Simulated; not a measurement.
# Hg4Cs8S8Se, r2SCAN: a self-consistent calculation at fixed positions

Program: an electronic-structure code (development build), plane waves with its own PAW datasets. The cell is a crystal's, with a point defect. It was generated, and needn't be a real material.

## Input

Lengths are in Å, energies in eV and positions fractional. Keys for the starting density, mixing and convergence are left out.

```yaml
crystal:
  lattice:
    - [8.0803, -0.010309, -0.173514]
    - [-0.013011, 10.856564, 0.069463]
    - [-0.199748, 0.063358, 9.582988]
  atoms:
    - { symbol: Hg, position: [0.505851, 0.486587, 0.00208] }
    - { symbol: Hg, position: [0.509322, 0.51058, 0.48258] }
    - { symbol: Hg, position: [0.989592, 0.007034, 0.991663] }
    - { symbol: Hg, position: [0.006794, 0.994862, 0.493812] }
    - { symbol: Cs, position: [0.359415, 0.832156, 0.247337] }
    - { symbol: Cs, position: [0.38232, 0.84938, 0.715749] }
    - { symbol: Cs, position: [0.608506, 0.17107, 0.24191] }
    - { symbol: Cs, position: [0.608204, 0.163657, 0.741377] }
    - { symbol: Cs, position: [0.89211, 0.66269, 0.254156] }
    - { symbol: Cs, position: [0.888802, 0.662813, 0.761922] }
    - { symbol: Cs, position: [0.11716, 0.327983, 0.245396] }
    - { symbol: Cs, position: [0.094984, 0.341499, 0.765073] }
    - { symbol: S, position: [0.249755, 0.596305, 0.000372] }
    - { symbol: S, position: [0.210754, 0.593439, 0.506273] }
    - { symbol: S, position: [0.768176, 0.422093, 0.979159] }
    - { symbol: S, position: [0.76174, 0.406047, 0.508574] }
    - { symbol: S, position: [0.742384, 0.907857, 0.992582] }
    - { symbol: S, position: [0.723597, 0.917554, 0.491642] }
    - { symbol: S, position: [0.285514, 0.100656, 0.991698] }
    - { symbol: S, position: [0.269245, 0.087433, 0.488263] }
    - { symbol: Se, position: [0.050508, 0.018757, 0.23526] }
kpoints:
  mp_grid: { grid: [3, 2, 2], shift: [0.5, 0.0, 0.0] }
magnetization:
  spin_polarized: false
scf:
  occupations: { method: fermi_dirac, width: 0.0101 }
  lower_state_search: "off"
hamiltonian:
  pseudopotentials: { kind: paw }
  xc: r2scan
basis:
  ecutwfc: 500
```

## Result

- Free energy: -113540.1034 eV per cell, -5406.6716 eV per atom (its zero depends on the PAW datasets)
- Energy extrapolated to zero smearing: -113540.1018 eV per cell
- Valence electrons: 216
- k-points at the start of the run: 8
- Spin: not polarised

Electrons near each atom are the smooth valence density's integral over a sphere (radii in Å: Hg 1.40, Cs 1.40, S 1.32, Se 1.40). The spheres may overlap, only waves up to 11 Å⁻¹ are summed, and the values aren't ionic charges.

| Atom | Electrons |
|---|---|
| Hg 1 | 18.72 |
| Hg 2 | 18.57 |
| Hg 3 | 18.76 |
| Hg 4 | 18.71 |
| Cs 5 | 6.70 |
| Cs 6 | 6.68 |
| Cs 7 | 6.67 |
| Cs 8 | 6.68 |
| Cs 9 | 6.67 |
| Cs 10 | 6.68 |
| Cs 11 | 6.68 |
| Cs 12 | 6.68 |
| S 13 | 5.24 |
| S 14 | 5.15 |
| S 15 | 5.36 |
| S 16 | 5.26 |
| S 17 | 5.28 |
| S 18 | 5.21 |
| S 19 | 5.14 |
| S 20 | 5.24 |
| Se 21 | 15.17 |

Long-wave Fourier components of the smooth valence density, as its integral over the cell times exp(-iG·r), in electrons:

| h k l | d, Å | Re | Im |
|---|---|---|---|
| 0 1 0 | 10.856 | 15.5 | -2.75 |
| 0 0 1 | 9.576 | 1.27 | -16.6 |
| 1 0 0 | 8.075 | 15.1 | -3.50 |
| 0 1 1 | 7.228 | -2.02 | -18.6 |
| 0 1 -1 | 7.136 | 0.29 | 7.67 |
| 1 -1 0 | 6.486 | 58.3 | -7.38 |
| 1 1 0 | 6.473 | 59.7 | -6.85 |
| 1 0 -1 | 6.306 | 8.99 | 12.9 |
| 1 0 1 | 6.048 | -4.88 | -9.87 |
| 1 -1 -1 | 5.477 | 7.26 | 18.4 |
| 1 1 -1 | 5.429 | 5.34 | 19.5 |
| 0 2 0 | 5.428 | 74.9 | -3.62 |
| 1 1 1 | 5.299 | -4.66 | -12.0 |
| 1 -1 1 | 5.269 | 1.29 | -16.3 |

This state isn't known to be the ground state.
